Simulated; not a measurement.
# O6Nd2Al2, PBE: a self-consistent calculation at fixed positions

Program: an electronic-structure code (development build), plane waves with its own PAW datasets. The cell matches entry 1521178 of the Crystallography Open Database, at 0.975 times its volume per atom.

## Input

Lengths are in Å, energies in eV and positions fractional. Keys for the starting density, mixing and convergence are left out.

```yaml
crystal:
  lattice:
    - [2.64685143, 1.52816494, 4.2950966]
    - [-2.64685143, 1.52816494, 4.2950966]
    - [0.0, -3.05631996, 4.2950966]
  atoms:
    - { symbol: O, position: [0.7943, 0.7057, 0.25], spin: 0.0 }
    - { symbol: O, position: [0.25, 0.7943, 0.7057], spin: 0.0 }
    - { symbol: O, position: [0.7057, 0.25, 0.7943], spin: 0.0 }
    - { symbol: O, position: [0.2057, 0.2943, 0.75], spin: 0.0 }
    - { symbol: O, position: [0.75, 0.2057, 0.2943], spin: 0.0 }
    - { symbol: O, position: [0.2943, 0.75, 0.2057], spin: 0.0 }
    - { symbol: Nd, position: [0.25, 0.25, 0.25], spin: 3.0 }
    - { symbol: Nd, position: [0.75, 0.75, 0.75], spin: 3.0 }
    - { symbol: Al, position: [0.0, 0.0, 0.0], spin: 0.0 }
    - { symbol: Al, position: [0.5, 0.5, 0.5], spin: 0.0 }
kpoints:
  mp_grid: { grid: [4, 4, 4], shift: [0.5, 0.5, 0.5] }
magnetization:
  spin_polarized: true
scf:
  occupations: { method: fermi_dirac }
hamiltonian:
  pseudopotentials: { kind: paw }
  xc: pbe
basis:
  ecutwfc: 420
```

## Result

- Free energy: -19158.6175 eV per cell, -1915.8618 eV per atom (its zero depends on the PAW datasets)
- Energy extrapolated to zero smearing: -19158.5756 eV per cell
- Valence electrons: 70
- k-points at the start of the run: 32 (the crystal's symmetry wasn't imposed)
- Spin: collinear
- Total spin moment of the cell: about 6.0 μB

Electrons near each atom are the smooth valence density's integral over a sphere (radii in Å: O 0.95, Nd 1.40, Al 1.40). The spheres may overlap, only waves up to 11 Å⁻¹ are summed, and the values aren't ionic charges. The spin moments are the program's own, from other spheres that don't overlap.

| Atom | Electrons | Spin moment, μB |
|---|---|---|
| O 1 | 5.82 | -0.02 |
| O 2 | 5.82 | -0.02 |
| O 3 | 5.82 | -0.02 |
| O 4 | 5.82 | -0.02 |
| O 5 | 5.82 | -0.02 |
| O 6 | 5.82 | -0.02 |
| Nd 7 | 11.53 | 2.92 |
| Nd 8 | 11.53 | 2.92 |
| Al 9 | 4.21 | 0.00 |
| Al 10 | 4.21 | 0.00 |

Long-wave Fourier components of the smooth valence density, as its integral over the cell times exp(-iG·r), in electrons:

| h k l | d, Å | Re | Im |
|---|---|---|---|
| 1 1 0 | 3.735 | -5.29 | 0.00 |
| 0 1 1 | 3.735 | -5.29 | 0.00 |
| 1 0 1 | 3.735 | -5.29 | 0.00 |
| 0 1 -1 | 2.647 | 2.60 | 0.00 |
| 1 0 -1 | 2.647 | 2.61 | 0.00 |
| 1 -1 0 | 2.647 | 2.60 | 0.00 |
| 1 2 1 | 2.636 | 3.83 | 0.00 |
| 2 1 1 | 2.636 | 3.81 | 0.00 |
| 1 1 2 | 2.636 | 3.81 | 0.00 |
| 1 2 0 | 2.253 | 7.73 | 0.00 |
| 2 1 0 | 2.253 | -7.73 | 0.00 |
| 0 1 2 | 2.253 | 7.73 | 0.00 |
| 1 0 2 | 2.253 | -7.74 | 0.00 |
| 0 2 1 | 2.253 | -7.73 | 0.00 |

This state isn't known to be the ground state. An open f shell has many self-consistent states, and a run often ends in a higher one.
